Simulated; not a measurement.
# LuBi2O4Ca, Hartree-Fock: a self-consistent calculation at fixed positions

Program: an electronic-structure code (development build), plane waves with its own PAW datasets. The cell is a known structure type with other elements put in, at an estimated volume. It was generated, and needn't be a real material.

## Input

Lengths are in Å, energies in eV and positions fractional. Keys for the starting density, mixing and convergence are left out.

```yaml
crystal:
  lattice:
    - [3.800866, 0.0, 0.0]
    - [0.0, 3.800866, 0.0]
    - [0.0, 0.0, 9.025176]
  atoms:
    - { symbol: Lu, position: [0.0, 0.0, 0.0] }
    - { symbol: Bi, position: [0.5, 0.5, 0.7293] }
    - { symbol: Bi, position: [0.5, 0.5, 0.2707] }
    - { symbol: O, position: [0.5, 0.0, 0.854] }
    - { symbol: O, position: [0.0, 0.5, 0.854] }
    - { symbol: O, position: [0.5, 0.0, 0.146] }
    - { symbol: O, position: [0.0, 0.5, 0.146] }
    - { symbol: Ca, position: [0.0, 0.0, 0.5] }
kpoints:
  mp_grid: { grid: [3, 3, 1], shift: [0, 0, 0] }
magnetization:
  spin_polarized: false
scf:
  occupations: { method: fermi_dirac }
hamiltonian:
  pseudopotentials: { kind: paw }
  xc: hf
basis:
  ecutwfc: 420
```

## Result

The hybrid ran on the mesh above. Its free energy and density were then corrected to a 5×5×2 mesh, by adding the change that a PBE run showed between the two meshes.

- Free energy: -43165.5720 eV per cell, -5395.6965 eV per atom (its zero depends on the PAW datasets)
- Valence electrons: 89
- k-points at the start of the run: 3
- Spin: not polarised

Electrons near each atom are the smooth valence density's integral over a sphere (radii in Å: Lu 1.40, Bi 1.40, O 0.95, Ca 1.40). The spheres may overlap, only waves up to 11 Å⁻¹ are summed, and the values aren't ionic charges.

| Atom | Electrons |
|---|---|
| Lu 1 | 22.87 |
| Bi 2 | 12.75 |
| Bi 3 | 12.75 |
| O 4 | 5.88 |
| O 5 | 5.88 |
| O 6 | 5.88 |
| O 7 | 5.88 |
| Ca 8 | 8.42 |

Long-wave Fourier components of the smooth valence density, as its integral over the cell times exp(-iG·r), in electrons:

| h k l | d, Å | Re | Im |
|---|---|---|---|
| 0 0 1 | 9.025 | 25.2 | 0.00 |
| 0 0 2 | 4.513 | 1.61 | 0.00 |
| 0 1 0 | 3.801 | 6.53 | 0.00 |
| 1 0 0 | 3.801 | 6.53 | 0.00 |
| 0 1 1 | 3.503 | 15.0 | 0.00 |
| 0 1 -1 | 3.503 | 15.0 | 0.00 |
| 1 0 1 | 3.503 | 15.0 | 0.00 |
| 1 0 -1 | 3.503 | 15.0 | 0.00 |
| 0 0 3 | 3.008 | 0.52 | 0.00 |
| 0 1 2 | 2.907 | 36.9 | 0.00 |
| 0 1 -2 | 2.907 | 36.9 | 0.00 |
| 1 0 2 | 2.907 | 36.9 | 0.00 |
| 1 0 -2 | 2.907 | 36.9 | 0.00 |
| 1 1 0 | 2.688 | 17.6 | 0.00 |

This state isn't known to be the ground state.
